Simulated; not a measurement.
# GeMn3N, PBE: a self-consistent calculation at fixed positions

Program: an electronic-structure code (development build), plane waves with its own PAW datasets. The cell is disordered. It was generated, and needn't be a real material.

## Input

Lengths are in Å, energies in eV and positions fractional. Keys for the starting density, mixing and convergence are left out.

```yaml
crystal:
  lattice:
    - [4.088392, 0.837055, 0.38346]
    - [0.605297, 4.201453, 0.933296]
    - [0.806806, 0.456565, 3.912566]
  atoms:
    - { symbol: Ge, position: [0.992257, 0.536393, 0.388915] }
    - { symbol: Mn, position: [0.381926, 0.60999, 0.668935] }
    - { symbol: Mn, position: [0.007489, 0.203552, 0.01099] }
    - { symbol: Mn, position: [0.64649, 0.881387, 0.93965] }
    - { symbol: "N", position: [0.40178, 0.122738, 0.428798] }
kpoints:
  mp_grid: { grid: [5, 5, 5], shift: [0.0, 0.5, 0.5] }
magnetization:
  spin_polarized: false
scf:
  occupations: { method: fermi_dirac }
  lower_state_search: "off"
hamiltonian:
  pseudopotentials: { kind: paw }
  xc: pbe
basis:
  ecutwfc: 420
```

## Result

- Free energy: -16371.4060 eV per cell, -3274.2812 eV per atom (its zero depends on the PAW datasets)
- Energy extrapolated to zero smearing: -16371.2482 eV per cell
- Valence electrons: 64
- k-points at the start of the run: 63
- Spin: not polarised

Electrons near each atom are the smooth valence density's integral over a sphere (radii in Å: Ge 1.40, Mn 1.40, N 1.02). The spheres may overlap, only waves up to 11 Å⁻¹ are summed, and the values aren't ionic charges.

| Atom | Electrons |
|---|---|
| Ge 1 | 13.55 |
| Mn 2 | 14.67 |
| Mn 3 | 14.57 |
| Mn 4 | 14.56 |
| N 5 | 4.64 |

Long-wave Fourier components of the smooth valence density, as its integral over the cell times exp(-iG·r), in electrons:

| h k l | d, Å | Re | Im |
|---|---|---|---|
| 0 1 0 | 3.924 | -4.97 | 4.06 |
| 1 0 0 | 3.838 | 3.68 | -0.82 |
| 0 0 1 | 3.686 | 5.11 | 5.12 |
| 1 1 0 | 3.214 | -10.5 | -5.79 |
| 0 1 1 | 3.140 | 10.6 | -5.73 |
| 1 1 1 | 3.111 | -2.40 | 2.27 |
| 1 0 1 | 2.995 | 5.83 | -2.68 |
| 1 -1 0 | 2.434 | -3.61 | 21.2 |
| 1 0 -1 | 2.415 | 0.40 | 22.8 |
| 0 1 -1 | 2.386 | 23.6 | -6.12 |
| 1 2 1 | 2.108 | -17.9 | -20.9 |
| 1 -1 -1 | 2.061 | 19.9 | 8.37 |
| 1 1 -1 | 2.052 | -1.18 | -17.0 |
| 2 1 1 | 2.037 | 18.8 | -12.1 |

This state isn't known to be the ground state.
